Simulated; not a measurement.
# HfCo3B2, r2SCAN: a self-consistent calculation at fixed positions

Program: an electronic-structure code (development build), plane waves with its own PAW datasets. The cell is a known structure type with other elements put in, at an estimated volume. It was generated, and needn't be a real material.

## Input

Lengths are in Å, energies in eV and positions fractional. Keys for the starting density, mixing and convergence are left out.

```yaml
crystal:
  lattice:
    - [2.512397, 4.351599, 0.0]
    - [-2.512397, 4.351599, 0.0]
    - [0.0, 0.0, 3.144242]
  atoms:
    - { symbol: Hf, position: [0.0, 0.0, 0.0] }
    - { symbol: Co, position: [0.5, 0.5, 0.5] }
    - { symbol: Co, position: [0.5, 0.0, 0.5] }
    - { symbol: Co, position: [0.0, 0.5, 0.5] }
    - { symbol: B, position: [0.3333, 0.3334, 0.0] }
    - { symbol: B, position: [0.6666, 0.6667, 0.0] }
kpoints:
  mp_grid: { grid: [4, 4, 6], shift: [0.0, 0.0, 0.5] }
magnetization:
  spin_polarized: false
scf:
  occupations: { method: fermi_dirac }
  lower_state_search: "off"
hamiltonian:
  pseudopotentials: { kind: paw }
  xc: r2scan
basis:
  ecutwfc: 500
```

## Result

- Free energy: -31442.9722 eV per cell, -5240.4954 eV per atom (its zero depends on the PAW datasets)
- Energy extrapolated to zero smearing: -31442.9198 eV per cell
- Valence electrons: 83
- k-points at the start of the run: 21
- Spin: not polarised

Electrons near each atom are the smooth valence density's integral over a sphere (radii in Å: Hf 1.40, Co 1.39, B 1.15). The spheres may overlap, only waves up to 11 Å⁻¹ are summed, and the values aren't ionic charges.

| Atom | Electrons |
|---|---|
| Hf 1 | 23.67 |
| Co 2 | 17.20 |
| Co 3 | 17.20 |
| Co 4 | 17.20 |
| B 5 | 2.82 |
| B 6 | 2.82 |

Long-wave Fourier components of the smooth valence density, as its integral over the cell times exp(-iG·r), in electrons:

| h k l | d, Å | Re | Im |
|---|---|---|---|
| 0 1 0 | 4.352 | 4.31 | 0.00 |
| 1 0 0 | 4.352 | 4.31 | 0.00 |
| 1 1 0 | 4.352 | 4.31 | 0.00 |
| 0 0 1 | 3.144 | -18.1 | 0.00 |
| 0 1 1 | 2.549 | 25.8 | 0.00 |
| 0 1 -1 | 2.549 | 25.8 | 0.00 |
| 1 0 1 | 2.549 | 25.8 | 0.00 |
| 1 0 -1 | 2.549 | 25.8 | 0.00 |
| 1 1 1 | 2.549 | 25.8 | 0.00 |
| 1 1 -1 | 2.549 | 25.8 | 0.00 |
| 1 -1 0 | 2.512 | 5.62 | 0.00 |
| 1 2 0 | 2.512 | 5.62 | 0.00 |
| 2 1 0 | 2.512 | 5.62 | 0.00 |
| 0 2 0 | 2.176 | 43.3 | 0.00 |

This state isn't known to be the ground state.
